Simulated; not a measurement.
# Ir5Ce, HSE06: a self-consistent calculation at fixed positions

Program: an electronic-structure code (development build), plane waves with its own PAW datasets. The cell is strained, with displaced atoms. It was generated, and needn't be a real material.

## Input

Lengths are in Å, energies in eV and positions fractional. Keys for the starting density, mixing and convergence are left out.

```yaml
crystal:
  lattice:
    - [5.269738, 0.027672, -0.015955]
    - [-2.610904, 4.544762, 0.034437]
    - [-0.013073, 0.025035, 4.37058]
  atoms:
    - { symbol: Ir, position: [0.338676, 0.674209, 0.002298] }
    - { symbol: Ir, position: [0.662765, 0.336745, 0.004146] }
    - { symbol: Ce, position: [0.006029, 0.008599, 0.9934] }
    - { symbol: Ir, position: [0.504483, 0.004854, 0.499085] }
    - { symbol: Ir, position: [0.487761, 0.503337, 0.495429] }
    - { symbol: Ir, position: [0.002182, 0.498212, 0.506855] }
kpoints:
  mp_grid: { grid: [2, 2, 3], shift: [0, 0, 0] }
magnetization:
  spin_polarized: false
scf:
  occupations: { method: fermi_dirac, width: 0.0144 }
hamiltonian:
  pseudopotentials: { kind: paw }
  xc: hse06
basis:
  ecutwfc: 420
```

## Result

The hybrid ran on the mesh above. Its free energy and density were then corrected to a 4×4×4 mesh, by adding the change that a PBE run showed between the two meshes.

- Free energy: -66265.5019 eV per cell, -11044.2503 eV per atom (its zero depends on the PAW datasets)
- Valence electrons: 97
- k-points at the start of the run: 8
- Spin: not polarised

Electrons near each atom are the smooth valence density's integral over a sphere (radii in Å: Ir 1.40, Ce 1.40). The spheres may overlap, only waves up to 11 Å⁻¹ are summed, and the values aren't ionic charges.

| Atom | Electrons |
|---|---|
| Ir 1 | 16.18 |
| Ir 2 | 16.14 |
| Ce 3 | 9.19 |
| Ir 4 | 16.22 |
| Ir 5 | 16.24 |
| Ir 6 | 16.19 |

Long-wave Fourier components of the smooth valence density, as its integral over the cell times exp(-iG·r), in electrons:

| h k l | d, Å | Re | Im |
|---|---|---|---|
| 1 0 0 | 4.583 | -19.7 | -1.07 |
| 0 1 0 | 4.558 | -18.8 | -0.25 |
| 1 -1 0 | 4.541 | -18.7 | 1.33 |
| 0 0 1 | 4.370 | -5.65 | -0.11 |
| 0 1 1 | 3.173 | 4.95 | 0.50 |
| 1 -1 -1 | 3.167 | 5.23 | -1.21 |
| 1 0 1 | 3.164 | 4.31 | 1.76 |
| 1 0 -1 | 3.162 | 4.11 | -0.73 |
| 0 1 -1 | 3.136 | 5.01 | 0.09 |
| 1 -1 1 | 3.132 | 4.94 | -1.76 |
| 1 1 0 | 2.644 | 11.7 | 0.04 |
| 2 -1 0 | 2.635 | 11.8 | -1.04 |
| 1 -2 0 | 2.620 | 11.6 | -0.31 |
| 2 0 0 | 2.292 | 17.0 | 0.37 |

This state isn't known to be the ground state.
